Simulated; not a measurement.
# Hf2C2, r2SCAN: a self-consistent calculation at fixed positions

Program: an electronic-structure code (development build), plane waves with its own PAW datasets. The cell is strained, with displaced atoms. It was generated, and needn't be a real material.

## Input

Lengths are in Å, energies in eV and positions fractional. Keys for the starting density, mixing and convergence are left out.

```yaml
crystal:
  lattice:
    - [-2.24141, -0.009149, 2.269579]
    - [2.063167, 0.018474, 2.091336]
    - [0.027623, 4.491273, 0.009326]
  atoms:
    - { symbol: Hf, position: [0.993099, 0.953355, 0.017155] }
    - { symbol: Hf, position: [0.543494, 0.491864, 0.489697] }
    - { symbol: C, position: [0.014388, 0.974932, 0.493352] }
    - { symbol: C, position: [0.492692, 0.47174, 0.988547] }
kpoints:
  mp_grid: { grid: [6, 6, 4], shift: [0.5, 0.0, 0.0] }
magnetization:
  spin_polarized: false
scf:
  occupations: { method: fermi_dirac }
  lower_state_search: "off"
hamiltonian:
  pseudopotentials: { kind: paw }
  xc: r2scan
basis:
  ecutwfc: 500
```

## Result

- Free energy: -31971.8137 eV per cell, -7992.9534 eV per atom (its zero depends on the PAW datasets)
- Energy extrapolated to zero smearing: -31971.8028 eV per cell
- Valence electrons: 60
- k-points at the start of the run: 72
- Spin: not polarised

Electrons near each atom are the smooth valence density's integral over a sphere (radii in Å: Hf 1.40, C 1.06). The spheres may overlap, only waves up to 11 Å⁻¹ are summed, and the values aren't ionic charges.

| Atom | Electrons |
|---|---|
| Hf 1 | 24.88 |
| Hf 2 | 24.87 |
| C 3 | 4.25 |
| C 4 | 4.21 |

Long-wave Fourier components of the smooth valence density, as its integral over the cell times exp(-iG·r), in electrons:

| h k l | d, Å | Re | Im |
|---|---|---|---|
| 0 0 1 | 4.491 | -0.08 | -3.60 |
| 1 0 0 | 3.189 | 0.66 | 5.35 |
| 0 1 0 | 2.937 | -0.70 | 4.07 |
| 1 0 -1 | 2.608 | 26.3 | -2.53 |
| 1 0 1 | 2.593 | 26.9 | -4.43 |
| 0 1 1 | 2.472 | 26.0 | 3.65 |
| 0 1 -1 | 2.445 | 24.9 | 5.22 |
| 0 0 2 | 2.245 | 30.5 | -0.76 |
| 1 1 0 | 2.175 | 28.7 | 1.94 |
| 1 -1 0 | 2.147 | 28.2 | -7.99 |
| 1 1 1 | 1.961 | -0.20 | 4.70 |
| 1 1 -1 | 1.954 | -0.68 | 8.52 |
| 1 -1 -1 | 1.947 | 0.77 | 2.91 |
| 1 -1 1 | 1.927 | -0.34 | -0.93 |

This state isn't known to be the ground state.
